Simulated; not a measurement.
# H2Hf, r2SCAN: a self-consistent calculation at fixed positions

Program: an electronic-structure code (development build), plane waves with its own PAW datasets. The cell is strained, with displaced atoms. It was generated, and needn't be a real material.

## Input

Lengths are in Å, energies in eV and positions fractional. Keys for the starting density, mixing and convergence are left out.

```yaml
crystal:
  lattice:
    - [-1.847424, 1.732793, 2.25969]
    - [1.619053, -1.721188, 2.068303]
    - [1.865815, 1.739579, -2.250435]
  atoms:
    - { symbol: H, position: [0.743767, 0.259572, 0.507742] }
    - { symbol: H, position: [0.248129, 0.729315, 0.480566] }
    - { symbol: Hf, position: [0.001033, 0.984626, 0.992108] }
kpoints:
  mp_grid: { grid: [7, 7, 7], shift: [0.0, 0.5, 0.0] }
magnetization:
  spin_polarized: false
scf:
  occupations: { method: fermi_dirac }
  lower_state_search: "off"
hamiltonian:
  pseudopotentials: { kind: paw }
  xc: r2scan
basis:
  ecutwfc: 500
```

## Result

- Free energy: -15766.4217 eV per cell, -5255.4739 eV per atom (its zero depends on the PAW datasets)
- Energy extrapolated to zero smearing: -15766.4137 eV per cell
- Valence electrons: 28
- k-points at the start of the run: 172
- Spin: not polarised

Electrons near each atom are the smooth valence density's integral over a sphere (radii in Å: H 0.66, Hf 1.40). The spheres may overlap, only waves up to 11 Å⁻¹ are summed, and the values aren't ionic charges.

| Atom | Electrons |
|---|---|
| H 1 | 0.77 |
| H 2 | 0.76 |
| Hf 3 | 24.17 |

Long-wave Fourier components of the smooth valence density, as its integral over the cell times exp(-iG·r), in electrons:

| h k l | d, Å | Re | Im |
|---|---|---|---|
| 1 0 -1 | 2.853 | 16.9 | -0.95 |
| 1 0 0 | 2.712 | 16.1 | -0.11 |
| 0 1 -1 | 2.696 | 16.1 | 0.76 |
| 0 1 0 | 2.575 | 15.2 | 1.48 |
| 0 0 1 | 2.468 | 13.8 | 0.70 |
| 1 -1 0 | 2.441 | 13.6 | -1.53 |
| 1 1 -1 | 2.155 | 12.2 | 0.51 |
| 1 -1 1 | 1.736 | 10.8 | -0.51 |
| 1 -1 -1 | 1.735 | 10.7 | -1.55 |
| 1 1 -2 | 1.683 | 10.4 | -0.10 |
| 2 0 -1 | 1.682 | 10.4 | -0.59 |
| 1 1 0 | 1.570 | 9.16 | 0.81 |
| 0 2 -1 | 1.556 | 8.97 | 1.22 |
| 1 0 -2 | 1.511 | 7.81 | -0.83 |

This state isn't known to be the ground state.
